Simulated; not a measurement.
# Au2Y2, PBE: a self-consistent calculation at fixed positions

Program: an electronic-structure code (development build), plane waves with its own PAW datasets. The cell is strained, with displaced atoms. It was generated, and needn't be a real material.

## Input

Lengths are in Å, energies in eV and positions fractional. Keys for the starting density, mixing and convergence are left out.

```yaml
crystal:
  lattice:
    - [7.154741, 0.060596, -0.028643]
    - [0.030298, 3.568042, 0.02148]
    - [-0.014322, 0.02148, 3.609562]
  atoms:
    - { symbol: Au, position: [0.947895, 0.912373, 0.931503] }
    - { symbol: Au, position: [0.477336, 0.085704, 0.898385] }
    - { symbol: "Y", position: [0.228931, 0.526627, 0.37074] }
    - { symbol: "Y", position: [0.671724, 0.574814, 0.483409] }
kpoints:
  mp_grid: { grid: [3, 5, 5], shift: [0.5, 0.5, 0.0] }
magnetization:
  spin_polarized: false
scf:
  occupations: { method: fermi_dirac }
  lower_state_search: "off"
hamiltonian:
  pseudopotentials: { kind: paw }
  xc: pbe
basis:
  ecutwfc: 420
```

## Result

- Free energy: -33998.5976 eV per cell, -8499.6494 eV per atom (its zero depends on the PAW datasets)
- Energy extrapolated to zero smearing: -33998.5511 eV per cell
- Valence electrons: 60
- k-points at the start of the run: 38
- Spin: not polarised

Electrons near each atom are the smooth valence density's integral over a sphere (radii in Å: Au 1.40, Y 1.40). The spheres may overlap, only waves up to 11 Å⁻¹ are summed, and the values aren't ionic charges.

| Atom | Electrons |
|---|---|
| Au 1 | 17.84 |
| Au 2 | 18.04 |
| Y 3 | 8.87 |
| Y 4 | 9.02 |

Long-wave Fourier components of the smooth valence density, as its integral over the cell times exp(-iG·r), in electrons:

| h k l | d, Å | Re | Im |
|---|---|---|---|
| 1 0 0 | 7.154 | -3.93 | 2.11 |
| 0 0 1 | 3.609 | 12.5 | 8.49 |
| 2 0 0 | 3.577 | 14.1 | 5.08 |
| 0 1 0 | 3.567 | 11.2 | 4.07 |
| 1 0 -1 | 3.233 | 7.17 | 3.81 |
| 1 1 0 | 3.215 | -3.21 | 14.4 |
| 1 0 1 | 3.212 | -1.13 | -1.59 |
| 1 -1 0 | 3.171 | 5.38 | -8.41 |
| 0 1 1 | 2.553 | 22.7 | 10.3 |
| 2 0 -1 | 2.551 | 25.2 | -0.19 |
| 2 1 0 | 2.548 | 20.9 | 9.23 |
| 2 0 1 | 2.530 | 14.4 | 23.9 |
| 0 1 -1 | 2.522 | 19.2 | -13.6 |
| 2 -1 0 | 2.505 | 20.4 | 13.9 |

This state isn't known to be the ground state.
